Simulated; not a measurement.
# InKTl2F6, PBE: a self-consistent calculation at fixed positions

Program: an electronic-structure code (development build), plane waves with its own PAW datasets. The cell is a known structure type with other elements put in, then strained and with its atoms displaced. It was generated, and needn't be a real material.

## Input

Lengths are in Å, energies in eV and positions fractional. Keys for the starting density, mixing and convergence are left out.

```yaml
crystal:
  lattice:
    - [0.049532, 6.130632, 0.001986]
    - [6.19612, 0.049532, 0.113143]
    - [3.042645, 3.088674, -4.346686]
  atoms:
    - { symbol: In, position: [0.002131, 0.990169, 0.005362] }
    - { symbol: K, position: [0.507807, 0.513193, 0.981817] }
    - { symbol: Tl, position: [0.745916, 0.255653, 0.490662] }
    - { symbol: Tl, position: [0.24242, 0.750199, 0.508539] }
    - { symbol: F, position: [0.253856, 0.803503, 0.013572] }
    - { symbol: F, position: [0.80781, 0.749466, 0.002591] }
    - { symbol: F, position: [0.7582, 0.197965, 0.987803] }
    - { symbol: F, position: [0.190135, 0.246326, 0.003256] }
    - { symbol: F, position: [0.213452, 0.204675, 0.585363] }
    - { symbol: F, position: [0.807223, 0.789707, 0.417403] }
kpoints:
  mp_grid: { grid: [4, 4, 4], shift: [0.5, 0.0, 0.5] }
magnetization:
  spin_polarized: false
scf:
  occupations: { method: fermi_dirac }
  lower_state_search: "off"
hamiltonian:
  pseudopotentials: { kind: paw }
  xc: pbe
basis:
  ecutwfc: 420
```

## Result

- Free energy: -34877.8422 eV per cell, -3487.7842 eV per atom (its zero depends on the PAW datasets)
- Energy extrapolated to zero smearing: -34877.8422 eV per cell
- Valence electrons: 90
- k-points at the start of the run: 32
- Spin: not polarised

Electrons near each atom are the smooth valence density's integral over a sphere (radii in Å: In 1.40, K 1.40, Tl 1.40, F 0.96). The spheres may overlap, only waves up to 11 Å⁻¹ are summed, and the values aren't ionic charges.

| Atom | Electrons |
|---|---|
| In 1 | 13.04 |
| K 2 | 7.96 |
| Tl 3 | 11.09 |
| Tl 4 | 11.09 |
| F 5 | 6.77 |
| F 6 | 6.76 |
| F 7 | 6.75 |
| F 8 | 6.75 |
| F 9 | 6.79 |
| F 10 | 6.82 |

Long-wave Fourier components of the smooth valence density, as its integral over the cell times exp(-iG·r), in electrons:

| h k l | d, Å | Re | Im |
|---|---|---|---|
| 0 1 0 | 5.154 | 10.7 | 1.23 |
| 1 0 0 | 5.031 | 12.0 | -0.02 |
| 1 0 1 | 5.030 | 10.9 | -1.13 |
| 0 1 1 | 4.980 | 11.1 | 0.05 |
| 0 0 1 | 4.402 | 12.0 | 0.20 |
| 1 1 1 | 4.392 | 10.2 | -1.63 |
| 1 -1 0 | 4.322 | 10.2 | -2.22 |
| 1 1 0 | 3.150 | 18.2 | -0.27 |
| 1 -1 1 | 3.124 | 17.1 | 1.81 |
| 0 2 1 | 3.096 | 18.9 | 0.26 |
| 1 1 2 | 3.070 | 16.6 | 0.98 |
| 2 0 1 | 3.065 | 18.6 | 0.07 |
| 1 -1 -1 | 3.046 | 17.6 | 1.12 |
| 0 1 -1 | 2.690 | -1.45 | 1.34 |

This state isn't known to be the ground state.
